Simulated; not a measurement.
# NiSnTh, PBE: a self-consistent calculation at fixed positions

Program: an electronic-structure code (development build), plane waves with its own PAW datasets. The cell matches entry 1523357 of the Crystallography Open Database, at 1.019 times its volume per atom.

## Input

Lengths are in Å, energies in eV and positions fractional. Keys for the starting density, mixing and convergence are left out.

```yaml
crystal:
  lattice:
    - [0.0, 3.292365, 3.292365]
    - [3.292365, 0.0, 3.292365]
    - [3.292365, 3.292365, 0.0]
  atoms:
    - { symbol: Ni, position: [0.0, 0.0, 0.0] }
    - { symbol: Sn, position: [0.25, 0.25, 0.25] }
    - { symbol: Th, position: [0.75, 0.75, 0.75] }
kpoints:
  mp_grid: { grid: [5, 5, 5], shift: [0.0, 0.0, 0.0] }
magnetization:
  spin_polarized: false
scf:
  occupations: { method: fermi_dirac }
  lower_state_search: "off"
hamiltonian:
  pseudopotentials: { kind: paw }
  xc: pbe
basis:
  ecutwfc: 420
```

## Result

- Free energy: -25099.6497 eV per cell, -8366.5499 eV per atom (its zero depends on the PAW datasets)
- Energy extrapolated to zero smearing: -25099.6402 eV per cell
- Valence electrons: 44
- k-points at the start of the run: 10
- Spin: not polarised

Electrons near each atom are the smooth valence density's integral over a sphere (radii in Å: Ni 1.38, Sn 1.40, Th 1.40). The spheres may overlap, only waves up to 11 Å⁻¹ are summed, and the values aren't ionic charges.

| Atom | Electrons |
|---|---|
| Ni 1 | 17.77 |
| Sn 2 | 12.36 |
| Th 3 | 8.55 |

Long-wave Fourier components of the smooth valence density, as the integral over the cell of the density times exp(-iG·r), in electrons:

| h k l | d, Å | Re | Im |
|---|---|---|---|
| 0 0 1 | 3.802 | 15.1 | -4.10 |
| 0 1 0 | 3.802 | 15.1 | -4.10 |
| 1 0 0 | 3.802 | 15.1 | -4.10 |
| 1 1 1 | 3.802 | 15.1 | 4.10 |
| 0 1 1 | 3.292 | 0.89 | 0.00 |
| 1 0 1 | 3.292 | 0.89 | 0.00 |
| 1 1 0 | 3.292 | 0.89 | 0.00 |
| 0 1 -1 | 2.328 | 19.9 | 0.00 |
| 1 0 -1 | 2.328 | 19.9 | 0.00 |
| 1 1 2 | 2.328 | 19.9 | 0.00 |
| 1 2 1 | 2.328 | 19.9 | 0.00 |
| 1 -1 0 | 2.328 | 19.9 | 0.00 |
| 2 1 1 | 2.328 | 19.9 | 0.00 |
| 0 1 2 | 1.985 | 10.3 | 4.13 |

This state isn't known to be the ground state. Spin polarisation was switched off, and a magnetic state may lie much lower.
